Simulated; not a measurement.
# O3TiLa, a composed functional: a self-consistent calculation at fixed positions

Program: an electronic-structure code (development build), plane waves with its own PAW datasets. The cell is strained, with displaced atoms. It was generated, and needn't be a real material.

## Input

Lengths are in Å, energies in eV and positions fractional. Keys for the starting density, mixing and convergence are left out.

```yaml
crystal:
  lattice:
    - [3.817756, 0.010553, -0.029398]
    - [0.010553, 3.771527, -0.036692]
    - [-0.029398, -0.036692, 3.975399]
  atoms:
    - { symbol: O, position: [0.458549, 0.514721, 0.989686] }
    - { symbol: O, position: [0.952376, 0.479674, 0.486618] }
    - { symbol: O, position: [0.484729, 0.991977, 0.466968] }
    - { symbol: Ti, position: [0.480112, 0.507442, 0.511736], spin: 1.0 }
    - { symbol: La, position: [0.978132, 0.0156, 0.005751] }
kpoints:
  mp_grid: { grid: [3, 3, 3], shift: [0, 0, 0] }
magnetization:
  spin_polarized: true
scf:
  occupations: { method: methfessel_paxton, width: 0.1606 }
hamiltonian:
  pseudopotentials: { kind: paw }
  xc:
    exchange: pbe
    correlation: pbe
    exx: { coeff: 0.162, omega: 0.138 }
basis:
  ecutwfc: 420
```

## Result

The hybrid ran on the mesh above. Its free energy and density were then corrected to a 5×5×5 mesh, by adding the change that a PBE run showed between the two meshes.

- Free energy: -10462.1741 eV per cell, -2092.4348 eV per atom (its zero depends on the PAW datasets)
- Valence electrons: 41
- k-points at the start of the run: 14
- Spin: collinear
- Total spin moment of the cell: about 0.0 μB

Electrons near each atom are the smooth valence density's integral over a sphere (radii in Å: O 0.95, Ti 1.40, La 1.40). The spheres may overlap, only waves up to 11 Å⁻¹ are summed, and the values aren't ionic charges. The spin moments are the program's own, from other spheres that don't overlap.

| Atom | Electrons | Spin moment, μB |
|---|---|---|
| O 1 | 5.79 | 0.01 |
| O 2 | 5.83 | -0.01 |
| O 3 | 5.84 | 0.00 |
| Ti 4 | 12.65 | 0.10 |
| La 5 | 8.16 | 0.01 |

Long-wave Fourier components of the smooth valence density, as the integral over the cell of the density times exp(-iG·r), in electrons:

| h k l | d, Å | Re | Im |
|---|---|---|---|
| 0 0 1 | 3.974 | -7.90 | -0.74 |
| 1 0 0 | 3.817 | -8.04 | -0.60 |
| 0 1 0 | 3.771 | -7.99 | -0.08 |
| 1 0 -1 | 2.774 | 5.97 | -0.29 |
| 0 1 -1 | 2.762 | 6.05 | 1.51 |
| 1 0 1 | 2.733 | 6.17 | -1.01 |
| 0 1 1 | 2.710 | 5.75 | -1.34 |
| 1 1 0 | 2.690 | 6.04 | -1.02 |
| 1 -1 0 | 2.676 | 5.27 | 2.43 |
| 1 1 -1 | 2.253 | 7.08 | 0.67 |
| 1 -1 1 | 2.223 | 6.55 | 3.07 |
| 1 -1 -1 | 2.217 | 6.95 | -0.06 |
| 1 1 1 | 2.203 | 6.23 | 3.71 |
| 0 0 2 | 1.987 | 14.9 | 1.34 |

This state isn't known to be the ground state. The atoms' spin moments are those before the correction to the finer mesh. A hybrid can settle in a wrong state on a partly filled d or f shell, so these values are doubtful.
